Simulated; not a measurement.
# P4Mo2, a composed functional: a self-consistent calculation at fixed positions

Program: an electronic-structure code (development build), plane waves with its own PAW datasets. The cell is a known structure type with other elements put in, at an estimated volume. It was generated, and needn't be a real material.

## Input

Lengths are in Å, energies in eV and positions fractional. Keys for the starting density, mixing and convergence are left out.

```yaml
crystal:
  lattice:
    - [-3.016951, 3.016951, 2.635528]
    - [3.016951, -3.016951, 2.635528]
    - [3.016951, 3.016951, -2.635528]
  atoms:
    - { symbol: P, position: [0.65156, 0.15156, 0.80312] }
    - { symbol: P, position: [0.15156, 0.34844, 0.5] }
    - { symbol: P, position: [0.34844, 0.84844, 0.19688] }
    - { symbol: P, position: [0.84844, 0.65156, 0.5] }
    - { symbol: Mo, position: [0.25, 0.25, 0.0] }
    - { symbol: Mo, position: [0.75, 0.75, 0.0] }
kpoints:
  mp_grid: { grid: [5, 5, 4], shift: [0.0, 0.0, 0.5] }
magnetization:
  spin_polarized: false
scf:
  occupations: { method: fermi_dirac, width: 0.0368 }
  lower_state_search: "off"
hamiltonian:
  pseudopotentials: { kind: paw }
  xc:
    exchange: { pbe: { weight: 1.0, kappa: 1.161, mu: 0.2259 } }
    correlation: lda
basis:
  ecutwfc: 420
```

## Result

- Free energy: -13119.1436 eV per cell, -2186.5239 eV per atom (its zero depends on the PAW datasets)
- Energy extrapolated to zero smearing: -13119.1344 eV per cell
- Valence electrons: 48
- k-points at the start of the run: 30
- Spin: not polarised

Electrons near each atom are the smooth valence density's integral over a sphere (radii in Å: P 1.39, Mo 1.40). The spheres may overlap, only waves up to 11 Å⁻¹ are summed, and the values aren't ionic charges.

| Atom | Electrons |
|---|---|
| P 1 | 4.53 |
| P 2 | 4.53 |
| P 3 | 4.53 |
| P 4 | 4.53 |
| Mo 5 | 12.83 |
| Mo 6 | 12.83 |

Long-wave Fourier components of the smooth valence density, as its integral over the cell times exp(-iG·r), in electrons:

| h k l | d, Å | Re | Im |
|---|---|---|---|
| 0 0 1 | 4.267 | 16.4 | 0.00 |
| 1 -1 0 | 4.267 | 16.4 | 0.00 |
| 1 -1 1 | 3.017 | 13.2 | 0.00 |
| 1 -1 -1 | 3.017 | 13.2 | 0.00 |
| 1 1 -1 | 2.635 | -8.33 | 0.00 |
| 0 1 1 | 2.402 | 2.91 | 0.00 |
| 0 1 -2 | 2.402 | -2.91 | 0.00 |
| 1 0 1 | 2.402 | -2.91 | 0.00 |
| 1 0 -2 | 2.402 | 2.91 | 0.00 |
| 1 -2 0 | 2.402 | -2.91 | 0.00 |
| 1 -2 1 | 2.402 | 2.91 | 0.00 |
| 2 -1 0 | 2.402 | 2.91 | 0.00 |
| 2 -1 -1 | 2.402 | -2.91 | 0.00 |
| 0 2 -1 | 2.242 | -11.5 | 0.00 |

This state isn't known to be the ground state.
